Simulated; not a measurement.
# Sn2O6Li4, PBE: a self-consistent calculation at fixed positions

Program: an electronic-structure code (development build), plane waves with its own PAW datasets. The cell is a known structure type with other elements put in, at an estimated volume. It was generated, and needn't be a real material.

## Input

Lengths are in Å, energies in eV and positions fractional. Keys for the starting density, mixing and convergence are left out.

```yaml
crystal:
  lattice:
    - [0.0, 5.759089, 0.0]
    - [5.0614, -2.879545, 0.0]
    - [0.0, 0.0, -5.088719]
  atoms:
    - { symbol: Sn, position: [0.1782, 0.0, 0.5] }
    - { symbol: Sn, position: [0.8218, 0.0, 0.0] }
    - { symbol: O, position: [0.1315, 0.0, 0.1297] }
    - { symbol: O, position: [0.8685, 0.0, 0.6297] }
    - { symbol: Li, position: [0.5198, 0.3516, 0.9847] }
    - { symbol: Li, position: [0.4802, 0.6484, 0.4847] }
    - { symbol: Li, position: [0.1682, 0.6484, 0.9847] }
    - { symbol: Li, position: [0.8318, 0.3516, 0.4847] }
    - { symbol: O, position: [0.4695, 0.3044, 0.5914] }
    - { symbol: O, position: [0.5305, 0.6956, 0.0914] }
    - { symbol: O, position: [0.1651, 0.6956, 0.5914] }
    - { symbol: O, position: [0.8349, 0.3044, 0.0914] }
kpoints:
  mp_grid: { grid: [4, 4, 4], shift: [0.0, 0.0, 0.5] }
magnetization:
  spin_polarized: false
scf:
  occupations: { method: cold, width: 0.1884 }
  lower_state_search: "off"
hamiltonian:
  pseudopotentials: { kind: paw }
  xc: pbe
basis:
  ecutwfc: 420
```

## Result

- Free energy: -16276.0471 eV per cell, -1356.3373 eV per atom (its zero depends on the PAW datasets)
- Energy extrapolated to zero smearing: -16276.0471 eV per cell
- Valence electrons: 76
- k-points at the start of the run: 14
- Spin: not polarised

Electrons near each atom are the smooth valence density's integral over a sphere (radii in Å: Sn 1.40, O 0.95, Li 1.40). The spheres may overlap, only waves up to 11 Å⁻¹ are summed, and the values aren't ionic charges.

| Atom | Electrons |
|---|---|
| Sn 1 | 13.75 |
| Sn 2 | 13.75 |
| O 3 | 5.84 |
| O 4 | 5.84 |
| Li 5 | 3.12 |
| Li 6 | 3.12 |
| Li 7 | 3.12 |
| Li 8 | 3.12 |
| O 9 | 5.79 |
| O 10 | 5.79 |
| O 11 | 5.79 |
| O 12 | 5.79 |

Long-wave Fourier components of the smooth valence density, as the integral over the cell of the density times exp(-iG·r), in electrons:

| h k l | d, Å | Re | Im |
|---|---|---|---|
| 0 1 0 | 5.061 | 19.8 | 0.00 |
| 1 0 0 | 5.006 | 9.34 | 0.00 |
| 1 -1 0 | 5.006 | 9.34 | 0.00 |
| 1 -1 1 | 3.568 | 0.74 | 17.3 |
| 1 -1 -1 | 3.568 | -0.74 | 17.3 |
| 1 0 1 | 3.568 | 0.74 | 17.3 |
| 1 0 -1 | 3.568 | -0.74 | 17.3 |
| 1 -2 0 | 2.911 | 24.2 | 0.00 |
| 1 1 0 | 2.911 | 24.2 | 0.00 |
| 2 -1 0 | 2.880 | -25.1 | 0.00 |
| 0 0 2 | 2.544 | 26.8 | -21.5 |
| 0 2 0 | 2.531 | 7.32 | 0.00 |
| 1 -2 1 | 2.527 | -12.5 | 2.20 |
| 1 -2 -1 | 2.527 | 12.5 | 2.20 |

This state isn't known to be the ground state.
